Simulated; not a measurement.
# Ru2Sb4, PBEsol: a self-consistent calculation at fixed positions

Program: an electronic-structure code (development build), plane waves with its own PAW datasets. The cell is a known structure type with other elements put in, at an estimated volume. It was generated, and needn't be a real material.

## Input

Lengths are in Å, energies in eV and positions fractional. Keys for the starting density, mixing and convergence are left out.

```yaml
crystal:
  lattice:
    - [5.935397, 0.0, 0.0]
    - [0.0, 6.761535, 0.0]
    - [0.0, 0.0, 3.246048]
  atoms:
    - { symbol: Ru, position: [0.0, 0.0, 0.0] }
    - { symbol: Ru, position: [0.5, 0.5, 0.5] }
    - { symbol: Sb, position: [0.17, 0.3666, 0.0] }
    - { symbol: Sb, position: [0.83, 0.6334, 0.0] }
    - { symbol: Sb, position: [0.67, 0.1334, 0.5] }
    - { symbol: Sb, position: [0.33, 0.8666, 0.5] }
kpoints:
  mp_grid: { grid: [3, 3, 6], shift: [0.5, 0.5, 0.0] }
magnetization:
  spin_polarized: false
scf:
  occupations: { method: cold, width: 0.1188 }
  lower_state_search: "off"
hamiltonian:
  pseudopotentials: { kind: paw }
  xc: pbesol
basis:
  ecutwfc: 420
```

## Result

- Free energy: -37266.5060 eV per cell, -6211.0843 eV per atom (its zero depends on the PAW datasets)
- Energy extrapolated to zero smearing: -37266.5060 eV per cell
- Valence electrons: 92
- k-points at the start of the run: 16
- Spin: not polarised

Electrons near each atom are the smooth valence density's integral over a sphere (radii in Å: Ru 1.40, Sb 1.40). The spheres may overlap, only waves up to 11 Å⁻¹ are summed, and the values aren't ionic charges.

| Atom | Electrons |
|---|---|
| Ru 1 | 15.19 |
| Ru 2 | 15.19 |
| Sb 3 | 13.23 |
| Sb 4 | 13.23 |
| Sb 5 | 13.23 |
| Sb 6 | 13.23 |

Long-wave Fourier components of the smooth valence density, as its integral over the cell times exp(-iG·r), in electrons:

| h k l | d, Å | Re | Im |
|---|---|---|---|
| 1 1 0 | 4.461 | 10.5 | 0.00 |
| 1 -1 0 | 4.461 | 10.5 | 0.00 |
| 0 2 0 | 3.381 | 17.2 | 0.00 |
| 2 0 0 | 2.968 | 0.26 | 0.00 |
| 1 2 0 | 2.938 | 30.1 | 0.00 |
| 1 -2 0 | 2.938 | -30.1 | 0.00 |
| 0 1 1 | 2.926 | -4.34 | 0.00 |
| 0 1 -1 | 2.926 | -4.34 | 0.00 |
| 1 0 1 | 2.848 | 34.9 | 0.00 |
| 1 0 -1 | 2.848 | 34.9 | 0.00 |
| 2 1 0 | 2.717 | -20.4 | 0.00 |
| 2 -1 0 | 2.717 | 20.4 | 0.00 |
| 1 1 1 | 2.625 | -20.5 | 0.00 |
| 1 1 -1 | 2.625 | -20.5 | 0.00 |

This state isn't known to be the ground state.
